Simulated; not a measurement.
# K2Zn2Tl2, PBE: a self-consistent calculation at fixed positions

Program: an electronic-structure code (development build), plane waves with its own PAW datasets. The cell is a known structure type with other elements put in, then strained and with its atoms displaced. It was generated, and needn't be a real material.

## Input

Lengths are in Å, energies in eV and positions fractional. Keys for the starting density, mixing and convergence are left out.

```yaml
crystal:
  lattice:
    - [4.438068, -0.029259, -0.038803]
    - [-2.244373, 4.01952, 0.043963]
    - [-0.089742, 0.065593, 10.635521]
  atoms:
    - { symbol: K, position: [0.024131, 0.021679, 0.00659] }
    - { symbol: K, position: [0.990574, 0.972306, 0.502096] }
    - { symbol: Zn, position: [0.358186, 0.672051, 0.741684] }
    - { symbol: Zn, position: [0.689055, 0.33082, 0.267871] }
    - { symbol: Tl, position: [0.374787, 0.700144, 0.254114] }
    - { symbol: Tl, position: [0.678591, 0.333841, 0.762803] }
kpoints:
  mp_grid: { grid: [5, 5, 2], shift: [0.0, 0.5, 0.0] }
magnetization:
  spin_polarized: false
scf:
  occupations: { method: methfessel_paxton, width: 0.0459 }
  lower_state_search: "off"
hamiltonian:
  pseudopotentials: { kind: paw }
  xc: pbe
basis:
  ecutwfc: 420
```

## Result

- Free energy: -32601.2711 eV per cell, -5433.5452 eV per atom (its zero depends on the PAW datasets)
- Energy extrapolated to zero smearing: -32601.2711 eV per cell
- Valence electrons: 68
- k-points at the start of the run: 26
- Spin: not polarised

Electrons near each atom are the smooth valence density's integral over a sphere (radii in Å: K 1.40, Zn 1.40, Tl 1.40). The spheres may overlap, only waves up to 11 Å⁻¹ are summed, and the values aren't ionic charges.

| Atom | Electrons |
|---|---|
| K 1 | 7.84 |
| K 2 | 7.84 |
| Zn 3 | 11.21 |
| Zn 4 | 11.23 |
| Tl 5 | 11.41 |
| Tl 6 | 11.41 |

Long-wave Fourier components of the smooth valence density, as its integral over the cell times exp(-iG·r), in electrons:

| h k l | d, Å | Re | Im |
|---|---|---|---|
| 0 0 1 | 10.634 | -1.25 | -0.23 |
| 0 0 2 | 5.317 | -27.3 | 2.69 |
| 0 1 0 | 4.004 | -4.10 | 1.08 |
| 1 -1 0 | 3.903 | -6.33 | 1.10 |
| 1 0 0 | 3.861 | -7.24 | 2.53 |
| 0 1 1 | 3.763 | -0.62 | -3.84 |
| 0 1 -1 | 3.733 | 1.64 | -0.47 |
| 1 -1 -1 | 3.689 | 2.04 | -0.96 |
| 1 0 -1 | 3.639 | -1.94 | -0.78 |
| 1 -1 1 | 3.639 | -0.91 | 1.36 |
| 1 0 1 | 3.618 | 2.94 | -1.35 |
| 0 0 3 | 3.545 | 3.11 | -0.65 |
| 0 1 2 | 3.217 | 27.8 | -2.55 |
| 0 1 -2 | 3.180 | 21.3 | 1.06 |

This state isn't known to be the ground state.
